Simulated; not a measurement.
# SiCaO4Li2, PBE: a self-consistent calculation at fixed positions

Program: an electronic-structure code (development build), plane waves with its own PAW datasets. The cell is strained, with displaced atoms. It was generated, and needn't be a real material.

## Input

Lengths are in Å, energies in eV and positions fractional. Keys for the starting density, mixing and convergence are left out.

```yaml
crystal:
  lattice:
    - [-2.455039, 2.461238, 3.154328]
    - [2.461613, -2.458426, 3.157255]
    - [2.453665, 2.457052, -3.15214]
  atoms:
    - { symbol: Si, position: [0.981984, 0.000439, 0.00221] }
    - { symbol: Ca, position: [0.498852, 0.495868, 0.000601] }
    - { symbol: O, position: [0.322882, 0.313583, 0.365346] }
    - { symbol: O, position: [0.685167, 0.062595, 0.004009] }
    - { symbol: O, position: [0.970774, 0.944027, 0.631944] }
    - { symbol: O, position: [0.064889, 0.663983, 0.997678] }
    - { symbol: Li, position: [0.746497, 0.260777, 0.498617] }
    - { symbol: Li, position: [0.251677, 0.762722, 0.50829] }
kpoints:
  mp_grid: { grid: [5, 5, 5], shift: [0.5, 0.0, 0.0] }
magnetization:
  spin_polarized: false
scf:
  occupations: { method: fermi_dirac }
  lower_state_search: "off"
hamiltonian:
  pseudopotentials: { kind: paw }
  xc: pbe
basis:
  ecutwfc: 420
```

## Result

- Free energy: -5141.9513 eV per cell, -642.7439 eV per atom (its zero depends on the PAW datasets)
- Energy extrapolated to zero smearing: -5141.9513 eV per cell
- Valence electrons: 44
- k-points at the start of the run: 63
- Spin: not polarised

Electrons near each atom are the smooth valence density's integral over a sphere (radii in Å: Si 1.40, Ca 1.40, O 0.95, Li 1.40). The spheres may overlap, only waves up to 11 Å⁻¹ are summed, and the values aren't ionic charges.

| Atom | Electrons |
|---|---|
| Si 1 | 8.62 |
| Ca 2 | 8.64 |
| O 3 | 5.93 |
| O 4 | 6.02 |
| O 5 | 5.90 |
| O 6 | 5.87 |
| Li 7 | 3.98 |
| Li 8 | 4.12 |

Long-wave Fourier components of the smooth valence density, as the integral over the cell of the density times exp(-iG·r), in electrons:

| h k l | d, Å | Re | Im |
|---|---|---|---|
| 0 1 0 | 3.882 | -0.11 | -0.72 |
| 1 0 0 | 3.881 | 0.36 | -0.90 |
| 0 1 -1 | 3.878 | 0.18 | -0.72 |
| 1 0 -1 | 3.874 | -0.35 | -0.34 |
| 1 -1 0 | 3.478 | 5.89 | -0.86 |
| 0 0 1 | 3.476 | 6.91 | -0.07 |
| 1 1 -1 | 3.156 | 0.71 | 0.60 |
| 1 -1 1 | 2.459 | -2.28 | 1.14 |
| 1 -1 -1 | 2.458 | -3.13 | 1.47 |
| 1 1 0 | 2.339 | 8.36 | 12.2 |
| 0 2 -1 | 2.338 | 8.67 | -13.6 |
| 2 0 -1 | 2.336 | 6.03 | -12.4 |
| 1 1 -2 | 2.334 | 8.44 | 12.8 |
| 1 0 1 | 2.078 | -5.58 | 6.80 |

This state isn't known to be the ground state.
